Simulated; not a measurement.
# O3PbTi, r2SCAN: a self-consistent calculation at fixed positions

Program: an electronic-structure code (development build), plane waves with its own PAW datasets. The cell is strained, with displaced atoms. It was generated, and needn't be a real material.

## Input

Lengths are in Å, energies in eV and positions fractional. Keys for the starting density, mixing and convergence are left out.

```yaml
crystal:
  lattice:
    - [3.83483503, -0.00966592, -0.02309239]
    - [-0.00966592, 3.85505263, 0.00313696]
    - [-0.02445821, 0.0033225, 4.06545729]
  atoms:
    - { symbol: O, position: [0.50623673, 0.00485984, 0.62412736] }
    - { symbol: O, position: [0.99394395, 0.50891535, 0.63994247] }
    - { symbol: O, position: [0.49937089, 0.48141956, 0.13861388] }
    - { symbol: Pb, position: [0.02293071, 0.02097271, 0.00056381] }
    - { symbol: Ti, position: [0.52263997, 0.48942488, 0.52122033] }
kpoints:
  mp_grid: { grid: [5, 5, 5], shift: [0.0, 0.0, 0.0] }
magnetization:
  spin_polarized: false
scf:
  occupations: { method: fermi_dirac, width: 0.017 }
  lower_state_search: "off"
hamiltonian:
  pseudopotentials: { kind: paw }
  xc: r2scan
basis:
  ecutwfc: 500
```

## Result

- Free energy: -16135.0094 eV per cell, -3227.0019 eV per atom (its zero depends on the PAW datasets)
- Energy extrapolated to zero smearing: -16135.0094 eV per cell
- Valence electrons: 44
- k-points at the start of the run: 63
- Spin: not polarised

Electrons near each atom are the smooth valence density's integral over a sphere (radii in Å: O 0.95, Pb 1.40, Ti 1.40). The spheres may overlap, only waves up to 11 Å⁻¹ are summed, and the values aren't ionic charges.

| Atom | Electrons |
|---|---|
| O 1 | 5.78 |
| O 2 | 5.79 |
| O 3 | 5.95 |
| Pb 4 | 11.91 |
| Ti 5 | 13.01 |

Long-wave Fourier components of the smooth valence density, as the integral over the cell of the density times exp(-iG·r), in electrons:

| h k l | d, Å | Re | Im |
|---|---|---|---|
| 0 0 1 | 4.065 | -2.83 | 4.77 |
| 0 1 0 | 3.855 | -4.35 | -2.23 |
| 1 0 0 | 3.835 | -4.35 | 0.28 |
| 1 0 -1 | 2.806 | 11.6 | -4.82 |
| 0 1 1 | 2.800 | 10.1 | 1.19 |
| 0 1 -1 | 2.795 | 11.0 | -2.84 |
| 1 0 1 | 2.773 | 10.6 | 0.45 |
| 1 -1 0 | 2.725 | 8.99 | -2.34 |
| 1 1 0 | 2.712 | 8.81 | -1.44 |
| 1 -1 -1 | 2.274 | 6.92 | 8.43 |
| 1 1 -1 | 2.264 | 6.50 | 6.39 |
| 1 -1 1 | 2.254 | 7.02 | -6.30 |
| 1 1 1 | 2.248 | 6.77 | -8.23 |
| 0 0 2 | 2.033 | 7.98 | -10.7 |

This state isn't known to be the ground state.
